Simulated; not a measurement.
# S4Nd3Ta, r2SCAN: a self-consistent calculation at fixed positions

Program: an electronic-structure code (development build), plane waves with its own PAW datasets. The cell is a known structure type with other elements put in, at an estimated volume. It was generated, and needn't be a real material.

## Input

Lengths are in Å, energies in eV and positions fractional. Keys for the starting density, mixing and convergence are left out.

```yaml
crystal:
  lattice:
    - [-3.823855, 3.823855, 3.823855]
    - [3.823855, -3.823855, 3.823855]
    - [3.823855, 3.823855, -3.823855]
  atoms:
    - { symbol: S, position: [0.36, 0.36, 0.36] }
    - { symbol: S, position: [0.64, 0.0, 0.0] }
    - { symbol: S, position: [0.0, 0.0, 0.64] }
    - { symbol: S, position: [0.0, 0.64, 0.0] }
    - { symbol: Nd, position: [0.0, 0.5, 0.5] }
    - { symbol: Nd, position: [0.5, 0.0, 0.5] }
    - { symbol: Nd, position: [0.5, 0.5, 0.0] }
    - { symbol: Ta, position: [0.0, 0.0, 0.0] }
kpoints:
  mp_grid: { grid: [4, 4, 4], shift: [0.5, 0.5, 0.5] }
magnetization:
  spin_polarized: false
scf:
  occupations: { method: cold, width: 0.0127 }
hamiltonian:
  pseudopotentials: { kind: paw }
  xc: r2scan
basis:
  ecutwfc: 500
```

## Result

- Free energy: -35604.8371 eV per cell, -4450.6046 eV per atom (its zero depends on the PAW datasets)
- Energy extrapolated to zero smearing: -35604.8373 eV per cell
- Valence electrons: 79
- k-points at the start of the run: 32 (the crystal's symmetry wasn't imposed)
- Spin: not polarised

Electrons near each atom are the smooth valence density's integral over a sphere (radii in Å: S 1.32, Nd 1.40, Ta 1.40). The spheres may overlap, only waves up to 11 Å⁻¹ are summed, and the values aren't ionic charges.

| Atom | Electrons |
|---|---|
| S 1 | 5.37 |
| S 2 | 5.37 |
| S 3 | 5.36 |
| S 4 | 5.37 |
| Nd 5 | 11.48 |
| Nd 6 | 11.48 |
| Nd 7 | 11.48 |
| Ta 8 | 11.31 |

Long-wave Fourier components of the smooth valence density, as its integral over the cell times exp(-iG·r), in electrons:

| h k l | d, Å | Re | Im |
|---|---|---|---|
| 0 0 1 | 5.408 | 3.02 | -0.02 |
| 0 1 0 | 5.408 | 3.06 | 0.00 |
| 0 1 -1 | 5.408 | 3.02 | 0.02 |
| 1 0 0 | 5.408 | 3.06 | 0.00 |
| 1 0 -1 | 5.408 | 3.02 | 0.02 |
| 1 -1 0 | 5.408 | 3.06 | 0.00 |
| 1 1 -1 | 3.824 | 24.2 | -0.01 |
| 1 -1 1 | 3.824 | 24.2 | 0.01 |
| 1 -1 -1 | 3.824 | 24.2 | -0.01 |
| 0 1 1 | 3.122 | -1.34 | 7.22 |
| 0 1 -2 | 3.122 | -1.33 | 7.22 |
| 0 2 -1 | 3.122 | -1.34 | -7.22 |
| 1 0 1 | 3.122 | -1.34 | 7.22 |
| 1 0 -2 | 3.122 | -1.33 | 7.22 |

This state isn't known to be the ground state.
